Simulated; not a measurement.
# Si2Ta2Cr, a composed functional: a self-consistent calculation at fixed positions

Program: an electronic-structure code (development build), plane waves with its own PAW datasets. The cell is a known structure type with other elements put in, at an estimated volume. It was generated, and needn't be a real material.

## Input

Lengths are in Å, energies in eV and positions fractional. Keys for the starting density, mixing and convergence are left out.

```yaml
crystal:
  lattice:
    - [0.0, 0.0, 3.644924]
    - [3.898269, -2.586546, 1.822462]
    - [3.898269, 2.586546, -1.822462]
  atoms:
    - { symbol: Si, position: [0.7898, 0.7102, 0.2898] }
    - { symbol: Si, position: [0.2102, 0.2898, 0.7102] }
    - { symbol: Ta, position: [0.5, 0.71145, 0.71145] }
    - { symbol: Ta, position: [0.5, 0.28855, 0.28855] }
    - { symbol: Cr, position: [0.0, 0.0, 0.0] }
kpoints:
  mp_grid: { grid: [4, 3, 3], shift: [0, 0, 0] }
magnetization:
  spin_polarized: false
scf:
  occupations: { method: fermi_dirac }
hamiltonian:
  pseudopotentials: { kind: paw }
  xc:
    exchange: pbe
    correlation: pbe
    exx: [{ coeff: 0.264, omega: 0.609 }, { coeff: 0.033 }]
basis:
  ecutwfc: 420
```

## Result

The hybrid ran on the mesh above. Its free energy and density were then corrected to a 6×4×4 mesh, by adding the change that a PBE run showed between the two meshes.

- Free energy: -24515.6717 eV per cell, -4903.1343 eV per atom (its zero depends on the PAW datasets)
- Valence electrons: 48
- k-points at the start of the run: 14
- Spin: not polarised

Electrons near each atom are the smooth valence density's integral over a sphere (radii in Å: Si 1.40, Ta 1.40, Cr 1.40). The spheres may overlap, only waves up to 11 Å⁻¹ are summed, and the values aren't ionic charges.

| Atom | Electrons |
|---|---|
| Si 1 | 4.20 |
| Si 2 | 4.20 |
| Ta 3 | 11.18 |
| Ta 4 | 11.18 |
| Cr 5 | 13.89 |

Long-wave Fourier components of the smooth valence density, as its integral over the cell times exp(-iG·r), in electrons:

| h k l | d, Å | Re | Im |
|---|---|---|---|
| 0 0 1 | 4.311 | 5.98 | 0.00 |
| 0 1 0 | 4.311 | 5.98 | 0.00 |
| 0 1 1 | 3.898 | -0.21 | 0.00 |
| 1 0 -1 | 3.302 | 10.7 | 0.00 |
| 1 1 0 | 3.302 | 10.7 | 0.00 |
| 1 0 0 | 2.980 | -2.97 | 0.00 |
| 1 1 -1 | 2.980 | -2.97 | 0.00 |
| 0 1 -1 | 2.587 | 17.9 | 0.00 |
| 1 0 -2 | 2.367 | 16.1 | 0.00 |
| 1 1 1 | 2.367 | 16.1 | 0.00 |
| 1 2 0 | 2.367 | 16.1 | 0.00 |
| 1 -1 -1 | 2.367 | 16.1 | 0.00 |
| 0 1 2 | 2.322 | 13.4 | 0.00 |
| 0 2 1 | 2.322 | 13.4 | 0.00 |

This state isn't known to be the ground state.
